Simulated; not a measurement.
# GdBi2O4I, PBE: a self-consistent calculation at fixed positions

Program: an electronic-structure code (development build), plane waves with its own PAW datasets. The cell is a slab in vacuum. It was generated, and needn't be a real material.

## Input

Lengths are in Å, energies in eV and positions fractional. Keys for the starting density, mixing and convergence are left out.

```yaml
crystal:
  lattice:
    - [3.964157, 0.0, 0.0]
    - [0.005708, 9.728052, 0.0]
    - [0.0, 0.0, 12.305438]
  atoms:
    - { symbol: Gd, position: [0.962218, 0.988723, 0.238579] }
    - { symbol: Bi, position: [0.514164, 0.74062, 0.079314] }
    - { symbol: Bi, position: [0.447427, 0.258177, 0.094068] }
    - { symbol: O, position: [0.503432, 0.840676, 0.238653] }
    - { symbol: O, position: [0.965614, 0.863049, 0.083119] }
    - { symbol: O, position: [0.484934, 0.137071, 0.243715] }
    - { symbol: O, position: [0.025262, 0.135301, 0.077947] }
    - { symbol: I, position: [0.985785, 0.497126, 0.242269] }
kpoints:
  mp_grid: { grid: [5, 2, 1], shift: [0.5, 0.5, 0.0] }
magnetization:
  spin_polarized: false
scf:
  occupations: { method: fermi_dirac }
  lower_state_search: "off"
hamiltonian:
  pseudopotentials: { kind: paw }
  xc: pbe
basis:
  ecutwfc: 420
```

## Result

- Free energy: -43901.9366 eV per cell, -5487.7421 eV per atom (its zero depends on the PAW datasets)
- Energy extrapolated to zero smearing: -43901.5500 eV per cell
- Valence electrons: 89
- k-points at the start of the run: 5
- Spin: not polarised

Electrons near each atom are the smooth valence density's integral over a sphere (radii in Å: Gd 1.40, Bi 1.40, O 0.95, I 1.40). The spheres may overlap, only waves up to 11 Å⁻¹ are summed, and the values aren't ionic charges.

| Atom | Electrons |
|---|---|
| Gd 1 | 15.78 |
| Bi 2 | 12.66 |
| Bi 3 | 12.72 |
| O 4 | 5.57 |
| O 5 | 5.59 |
| O 6 | 5.57 |
| O 7 | 5.58 |
| I 8 | 15.03 |

Long-wave Fourier components of the smooth valence density, as its integral over the cell times exp(-iG·r), in electrons:

| h k l | d, Å | Re | Im |
|---|---|---|---|
| 0 0 1 | 12.305 | 37.4 | -66.1 |
| 0 1 0 | 9.728 | 13.9 | 1.36 |
| 0 1 1 | 7.631 | 6.87 | -9.48 |
| 0 1 -1 | 7.631 | 6.01 | 11.1 |
| 0 0 2 | 6.153 | -23.9 | -36.5 |
| 0 1 2 | 5.200 | -3.94 | -6.03 |
| 0 1 -2 | 5.200 | -3.25 | 6.94 |
| 0 2 0 | 4.864 | 0.60 | 1.79 |
| 0 2 1 | 4.524 | -15.9 | -11.7 |
| 0 2 -1 | 4.524 | -20.1 | 11.7 |
| 0 0 3 | 4.102 | -7.02 | 5.07 |
| 1 0 0 | 3.964 | 5.26 | 1.68 |
| 0 2 2 | 3.816 | -30.2 | 13.1 |
| 0 2 -2 | 3.816 | -31.7 | -17.6 |

This state isn't known to be the ground state.
